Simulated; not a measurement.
# In10Na10, a composed functional: a self-consistent calculation at fixed positions

Program: an electronic-structure code (development build), plane waves with its own PAW datasets. The cell is a slab in vacuum. It was generated, and needn't be a real material.

## Input

Lengths are in Å, energies in eV and positions fractional. Keys for the starting density, mixing and convergence are left out.

```yaml
crystal:
  lattice:
    - [5.111198, 0.0, 0.0]
    - [2.62177, 4.355406, 0.0]
    - [0.0, 0.0, 37.14911206]
  atoms:
    - { symbol: In, position: [0.103594, 0.143816, 0.26019928] }
    - { symbol: In, position: [0.469933, 0.427002, 0.37399203] }
    - { symbol: In, position: [0.787599, 0.792786, 0.48731925] }
    - { symbol: In, position: [0.115201, 0.079558, 0.59978398] }
    - { symbol: In, position: [0.42036, 0.450341, 0.71551389] }
    - { symbol: In, position: [0.469057, 0.433809, 0.28463053] }
    - { symbol: In, position: [0.767168, 0.796793, 0.39936403] }
    - { symbol: In, position: [0.149707, 0.119223, 0.51313499] }
    - { symbol: In, position: [0.448934, 0.451421, 0.62653805] }
    - { symbol: In, position: [0.765548, 0.781502, 0.7441301] }
    - { symbol: Na, position: [0.789762, 0.800475, 0.31538319] }
    - { symbol: Na, position: [0.140144, 0.118913, 0.42843689] }
    - { symbol: Na, position: [0.471793, 0.435763, 0.54547224] }
    - { symbol: Na, position: [0.771663, 0.794903, 0.65646453] }
    - { symbol: Na, position: [0.098992, 0.133342, 0.77119238] }
    - { symbol: Na, position: [0.772094, 0.803045, 0.22880762] }
    - { symbol: Na, position: [0.115467, 0.140361, 0.34110211] }
    - { symbol: Na, position: [0.442649, 0.465374, 0.45333125] }
    - { symbol: Na, position: [0.778878, 0.779634, 0.56963724] }
    - { symbol: Na, position: [0.121554, 0.131066, 0.68910756] }
kpoints:
  mp_grid: { grid: [4, 4, 1], shift: [0.5, 0.0, 0.0] }
magnetization:
  spin_polarized: false
scf:
  occupations: { method: fermi_dirac }
  lower_state_search: "off"
hamiltonian:
  pseudopotentials: { kind: paw }
  xc: { exchange: { rpw86: 0.61, pbe: 0.39 }, correlation: pbe }
efield:
  axis: 3
  dipole_correction: true
basis:
  ecutwfc: 420
```

## Result

- Free energy: -71192.8848 eV per cell, -3559.6442 eV per atom (its zero depends on the PAW datasets)
- Energy extrapolated to zero smearing: -71192.7935 eV per cell
- Valence electrons: 220
- k-points at the start of the run: 8
- Spin: not polarised

Electrons near each atom are the smooth valence density's integral over a sphere (radii in Å: In 1.40, Na 1.40). The spheres may overlap, only waves up to 11 Å⁻¹ are summed, and the values aren't ionic charges.

| Atom | Electrons |
|---|---|
| In 1 | 11.47 |
| In 2 | 11.49 |
| In 3 | 11.48 |
| In 4 | 11.49 |
| In 5 | 11.44 |
| In 6 | 11.45 |
| In 7 | 11.50 |
| In 8 | 11.48 |
| In 9 | 11.48 |
| In 10 | 11.46 |
| Na 11 | 8.34 |
| Na 12 | 8.35 |
| Na 13 | 8.34 |
| Na 14 | 8.33 |
| Na 15 | 8.25 |
| Na 16 | 8.23 |
| Na 17 | 8.35 |
| Na 18 | 8.34 |
| Na 19 | 8.35 |
| Na 20 | 8.34 |

Long-wave Fourier components of the smooth valence density, as its integral over the cell times exp(-iG·r), in electrons:

| h k l | d, Å | Re | Im |
|---|---|---|---|
| 0 0 1 | 37.149 | -120 | -0.11 |
| 0 0 2 | 18.575 | -26.6 | 1.18 |
| 0 0 3 | 12.383 | 31.9 | -0.60 |
| 0 0 4 | 9.287 | 24.8 | -1.83 |
| 0 0 5 | 7.430 | -9.75 | 1.98 |
| 0 0 6 | 6.191 | -26.0 | 0.39 |
| 0 0 7 | 5.307 | 4.27 | -0.65 |
| 0 0 8 | 4.644 | 24.7 | -1.63 |
| 1 1 0 | 4.438 | -8.48 | -1.45 |
| 1 1 1 | 4.406 | 3.77 | 0.28 |
| 1 1 -1 | 4.406 | -2.06 | -3.51 |
| 1 0 0 | 4.379 | 0.84 | 2.35 |
| 0 1 0 | 4.355 | 7.21 | -2.64 |
| 1 0 1 | 4.349 | 10.2 | 2.22 |

This state isn't known to be the ground state.
